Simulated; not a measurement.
# Cu2Ba2Te6Y2, LDA: a self-consistent calculation at fixed positions

Program: an electronic-structure code (development build), plane waves with its own PAW datasets. The cell is a slab in vacuum. It was generated, and needn't be a real material.

## Input

Lengths are in Å, energies in eV and positions fractional. Keys for the starting density, mixing and convergence are left out.

```yaml
crystal:
  lattice:
    - [11.335244, 0.0, 0.0]
    - [0.000586, 4.419353, 0.0]
    - [0.0, 0.0, 20.21288941]
  atoms:
    - { symbol: Cu, position: [0.740277, 0.285039, 0.47384907] }
    - { symbol: Cu, position: [0.239002, 0.248567, 0.43096244] }
    - { symbol: Ba, position: [0.759387, 0.84084, 0.63349932] }
    - { symbol: Ba, position: [0.262075, 0.326318, 0.62816359] }
    - { symbol: Te, position: [0.936426, 0.346795, 0.56815758] }
    - { symbol: Te, position: [0.445741, 0.349311, 0.36650068] }
    - { symbol: Te, position: [0.042191, 0.311895, 0.37098786] }
    - { symbol: Te, position: [0.542446, 0.269262, 0.55469167] }
    - { symbol: "Y", position: [0.001845, 0.758255, 0.45775371] }
    - { symbol: "Y", position: [0.503661, 0.758609, 0.45051049] }
    - { symbol: Te, position: [0.777093, 0.8324, 0.41023498] }
    - { symbol: Te, position: [0.248089, 0.798968, 0.50981811] }
kpoints:
  mp_grid: { grid: [2, 4, 1], shift: [0.0, 0.0, 0.0] }
magnetization:
  spin_polarized: false
scf:
  occupations: { method: fermi_dirac }
hamiltonian:
  pseudopotentials: { kind: paw }
  xc: lda
basis:
  ecutwfc: 420
efield:
  axis: 3
  dipole_correction: true
```

## Result

- Free energy: -73133.2386 eV per cell, -6094.4365 eV per atom (its zero depends on the PAW datasets)
- Energy extrapolated to zero smearing: -73133.1616 eV per cell
- Valence electrons: 176
- k-points at the start of the run: 6
- Spin: not polarised

Electrons near each atom are the smooth valence density's integral over a sphere (radii in Å: Cu 1.40, Ba 1.40, Te 1.40, Y 1.40). The spheres may overlap, only waves up to 11 Å⁻¹ are summed, and the values aren't ionic charges.

| Atom | Electrons |
|---|---|
| Cu 1 | 18.46 |
| Cu 2 | 18.44 |
| Ba 3 | 7.35 |
| Ba 4 | 7.34 |
| Te 5 | 14.21 |
| Te 6 | 14.26 |
| Te 7 | 14.26 |
| Te 8 | 14.19 |
| Y 9 | 9.05 |
| Y 10 | 8.97 |
| Te 11 | 14.25 |
| Te 12 | 14.28 |

Long-wave Fourier components of the smooth valence density, as its integral over the cell times exp(-iG·r), in electrons:

| h k l | d, Å | Re | Im |
|---|---|---|---|
| 0 0 1 | 20.213 | -149 | -21.9 |
| 1 0 0 | 11.335 | 2.47 | 0.75 |
| 0 0 2 | 10.106 | 86.1 | 34.3 |
| 1 0 1 | 9.887 | -8.34 | -2.36 |
| 1 0 -1 | 9.887 | 4.55 | -1.43 |
| 1 0 2 | 7.543 | 8.68 | 5.49 |
| 1 0 -2 | 7.543 | -8.41 | 2.75 |
| 0 0 3 | 6.738 | -21.7 | -32.7 |
| 1 0 3 | 5.792 | -2.75 | -7.63 |
| 1 0 -3 | 5.792 | 7.88 | -2.46 |
| 2 0 0 | 5.668 | -14.1 | 5.47 |
| 2 0 1 | 5.457 | 14.6 | -9.96 |
| 2 0 -1 | 5.457 | 16.2 | 3.54 |
| 0 0 4 | 5.053 | -16.4 | 20.7 |

This state isn't known to be the ground state.
